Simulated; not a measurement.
# S2N4C2, a composed functional: a self-consistent calculation at fixed positions

Program: an electronic-structure code (development build), plane waves with its own PAW datasets. The cell is a known structure type with other elements put in, then strained and with its atoms displaced. It was generated, and needn't be a real material.

## Input

Lengths are in Å, energies in eV and positions fractional. Keys for the starting density, mixing and convergence are left out.

```yaml
crystal:
  lattice:
    - [1.765024, 3.054607, -0.002536]
    - [-1.750142, 3.046015, -0.014154]
    - [0.033957, -0.028162, 10.346273]
  atoms:
    - { symbol: S, position: [0.986062, 0.034836, 0.499148] }
    - { symbol: S, position: [0.002911, 0.022448, 0.00317] }
    - { symbol: "N", position: [0.715777, 0.65481, 0.367327] }
    - { symbol: "N", position: [0.309018, 0.338347, 0.87295] }
    - { symbol: "N", position: [0.647279, 0.669526, 0.120047] }
    - { symbol: "N", position: [0.381424, 0.329172, 0.617361] }
    - { symbol: C, position: [0.675413, 0.697685, 0.257121] }
    - { symbol: C, position: [0.377841, 0.314836, 0.752178] }
kpoints:
  mp_grid: { grid: [6, 6, 2], shift: [0.5, 0.5, 0.5] }
magnetization:
  spin_polarized: false
scf:
  occupations: { method: gaussian, width: 0.2427 }
  lower_state_search: "off"
hamiltonian:
  pseudopotentials: { kind: paw }
  xc: { exchange: pbe, correlation: none }
basis:
  ecutwfc: 420
```

## Result

- Free energy: -3759.3871 eV per cell, -469.9234 eV per atom (its zero depends on the PAW datasets)
- Energy extrapolated to zero smearing: -3759.2876 eV per cell
- Valence electrons: 40
- k-points at the start of the run: 36
- Spin: not polarised

Electrons near each atom are the smooth valence density's integral over a sphere (radii in Å: S 1.32, N 1.02, C 1.06). The spheres may overlap, only waves up to 11 Å⁻¹ are summed, and the values aren't ionic charges.

| Atom | Electrons |
|---|---|
| S 1 | 4.85 |
| S 2 | 4.82 |
| N 3 | 5.32 |
| N 4 | 5.03 |
| N 5 | 4.75 |
| N 6 | 4.79 |
| C 7 | 4.98 |
| C 8 | 4.61 |

Long-wave Fourier components of the smooth valence density, as its integral over the cell times exp(-iG·r), in electrons:

| h k l | d, Å | Re | Im |
|---|---|---|---|
| 0 0 1 | 10.346 | -0.05 | -0.31 |
| 0 0 2 | 5.173 | 2.64 | 0.30 |
| 0 0 3 | 3.449 | 0.34 | 0.15 |
| 1 0 0 | 3.052 | -3.93 | 1.21 |
| 1 1 0 | 3.050 | -3.85 | 0.17 |
| 0 1 0 | 3.039 | -3.50 | -0.83 |
| 1 1 -1 | 2.930 | 11.0 | -2.29 |
| 1 0 1 | 2.930 | 11.2 | -2.32 |
| 1 0 -1 | 2.925 | -11.2 | 0.09 |
| 0 1 -1 | 2.923 | -11.6 | 0.47 |
| 1 1 1 | 2.921 | -11.3 | 0.36 |
| 0 1 1 | 2.909 | 11.8 | 0.39 |
| 1 1 -2 | 2.634 | 5.82 | 1.43 |
| 1 0 2 | 2.632 | 5.79 | 1.47 |

This state isn't known to be the ground state.
